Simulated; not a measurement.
# TaS2Ag, PBE: a self-consistent calculation at fixed positions

Program: an electronic-structure code (development build), plane waves with its own PAW datasets. The cell is a known structure type with other elements put in, then strained and with its atoms displaced. It was generated, and needn't be a real material.

## Input

Lengths are in Å, energies in eV and positions fractional. Keys for the starting density, mixing and convergence are left out.

```yaml
crystal:
  lattice:
    - [3.284561, -0.014795, -0.01711]
    - [-1.655093, 2.759152, 0.045175]
    - [-0.046505, 0.114932, 8.894084]
  atoms:
    - { symbol: Ta, position: [0.327887, 0.649185, 0.500359] }
    - { symbol: S, position: [0.987839, 0.003907, 0.309242] }
    - { symbol: S, position: [0.992508, 0.007594, 0.686524] }
    - { symbol: Ag, position: [0.983509, 0.003023, 0.998368] }
kpoints:
  mp_grid: { grid: [6, 6, 2], shift: [0.5, 0.5, 0.0] }
magnetization:
  spin_polarized: false
scf:
  occupations: { method: cold, width: 0.0149 }
  lower_state_search: "off"
hamiltonian:
  pseudopotentials: { kind: paw }
  xc: pbe
basis:
  ecutwfc: 420
```

## Result

- Free energy: -19329.4723 eV per cell, -4832.3681 eV per atom (its zero depends on the PAW datasets)
- Energy extrapolated to zero smearing: -19329.4723 eV per cell
- Valence electrons: 44
- k-points at the start of the run: 36
- Spin: not polarised

Electrons near each atom are the smooth valence density's integral over a sphere (radii in Å: Ta 1.40, S 1.32, Ag 1.40). The spheres may overlap, only waves up to 11 Å⁻¹ are summed, and the values aren't ionic charges.

| Atom | Electrons |
|---|---|
| Ta 1 | 11.33 |
| S 2 | 5.43 |
| S 3 | 5.48 |
| Ag 4 | 17.82 |

Long-wave Fourier components of the smooth valence density, as its integral over the cell times exp(-iG·r), in electrons:

| h k l | d, Å | Re | Im |
|---|---|---|---|
| 0 0 1 | 8.891 | 2.01 | 0.15 |
| 0 0 2 | 4.446 | 18.8 | 0.12 |
| 0 0 3 | 2.964 | 10.8 | 0.63 |
| 1 -1 0 | 2.831 | 14.0 | 7.43 |
| 1 0 0 | 2.809 | 13.7 | -3.80 |
| 0 1 0 | 2.751 | 12.7 | 4.32 |
| 1 -1 -1 | 2.715 | 12.5 | -4.03 |
| 1 0 1 | 2.682 | 12.6 | 6.18 |
| 1 -1 1 | 2.681 | 12.3 | -3.75 |
| 1 0 -1 | 2.675 | 12.5 | 5.96 |
| 0 1 1 | 2.648 | 13.2 | -4.52 |
| 0 1 -1 | 2.609 | 13.0 | -4.59 |
| 1 -1 -2 | 2.413 | 6.05 | 5.26 |
| 1 0 2 | 2.380 | 5.81 | -3.05 |

This state isn't known to be the ground state.
